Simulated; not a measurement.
# Tb4Se4, LDA: a self-consistent calculation at fixed positions

Program: an electronic-structure code (development build), plane waves with its own PAW datasets. The cell is disordered. It was generated, and needn't be a real material.

## Input

Lengths are in Å, energies in eV and positions fractional. Keys for the starting density, mixing and convergence are left out.

```yaml
crystal:
  lattice:
    - [6.751063, -0.84537, 0.280314]
    - [-0.706814, 5.608218, 0.847918]
    - [-0.308326, -0.685712, 6.381225]
  atoms:
    - { symbol: Tb, position: [0.475175, 0.058811, 0.806568] }
    - { symbol: Tb, position: [0.177824, 0.491423, 0.72462] }
    - { symbol: Tb, position: [0.358297, 0.29136, 0.279734] }
    - { symbol: Tb, position: [0.746228, 0.619484, 0.945708] }
    - { symbol: Se, position: [0.52239, 0.842269, 0.376721] }
    - { symbol: Se, position: [0.031421, 0.947564, 0.574144] }
    - { symbol: Se, position: [0.963916, 0.117319, 0.050627] }
    - { symbol: Se, position: [0.102008, 0.708432, 0.252541] }
kpoints:
  mp_grid: { grid: [3, 3, 3], shift: [0.5, 0.5, 0.0] }
magnetization:
  spin_polarized: false
scf:
  occupations: { method: gaussian, width: 0.1355 }
  lower_state_search: "off"
hamiltonian:
  pseudopotentials: { kind: paw }
  xc: lda
basis:
  ecutwfc: 420
```

## Result

- Free energy: -60453.5918 eV per cell, -7556.6990 eV per atom (its zero depends on the PAW datasets)
- Energy extrapolated to zero smearing: -60452.8204 eV per cell
- Valence electrons: 140
- k-points at the start of the run: 14
- Spin: not polarised

Electrons near each atom are the smooth valence density's integral over a sphere (radii in Å: Tb 1.40, Se 1.40). The spheres may overlap, only waves up to 11 Å⁻¹ are summed, and the values aren't ionic charges.

| Atom | Electrons |
|---|---|
| Tb 1 | 16.84 |
| Tb 2 | 16.84 |
| Tb 3 | 16.85 |
| Tb 4 | 16.84 |
| Se 5 | 14.89 |
| Se 6 | 14.90 |
| Se 7 | 14.91 |
| Se 8 | 14.89 |

Long-wave Fourier components of the smooth valence density, as its integral over the cell times exp(-iG·r), in electrons:

| h k l | d, Å | Re | Im |
|---|---|---|---|
| 1 0 0 | 6.612 | 5.78 | -20.2 |
| 0 0 1 | 6.417 | 5.90 | -1.63 |
| 0 1 0 | 5.544 | 11.1 | 9.38 |
| 1 -1 0 | 4.858 | 8.62 | -2.29 |
| 1 0 1 | 4.649 | -0.14 | 23.6 |
| 1 0 -1 | 4.562 | 10.7 | 19.3 |
| 0 1 1 | 4.306 | -5.02 | -10.7 |
| 0 1 -1 | 4.092 | -13.4 | -9.31 |
| 1 -1 -1 | 3.933 | 6.56 | 3.97 |
| 1 1 0 | 3.822 | -17.4 | 13.4 |
| 1 -1 1 | 3.816 | 2.64 | -14.3 |
| 1 1 1 | 3.353 | -2.97 | -22.0 |
| 2 0 0 | 3.306 | 24.7 | -7.81 |
| 1 1 -1 | 3.219 | -6.71 | -2.25 |

This state isn't known to be the ground state.
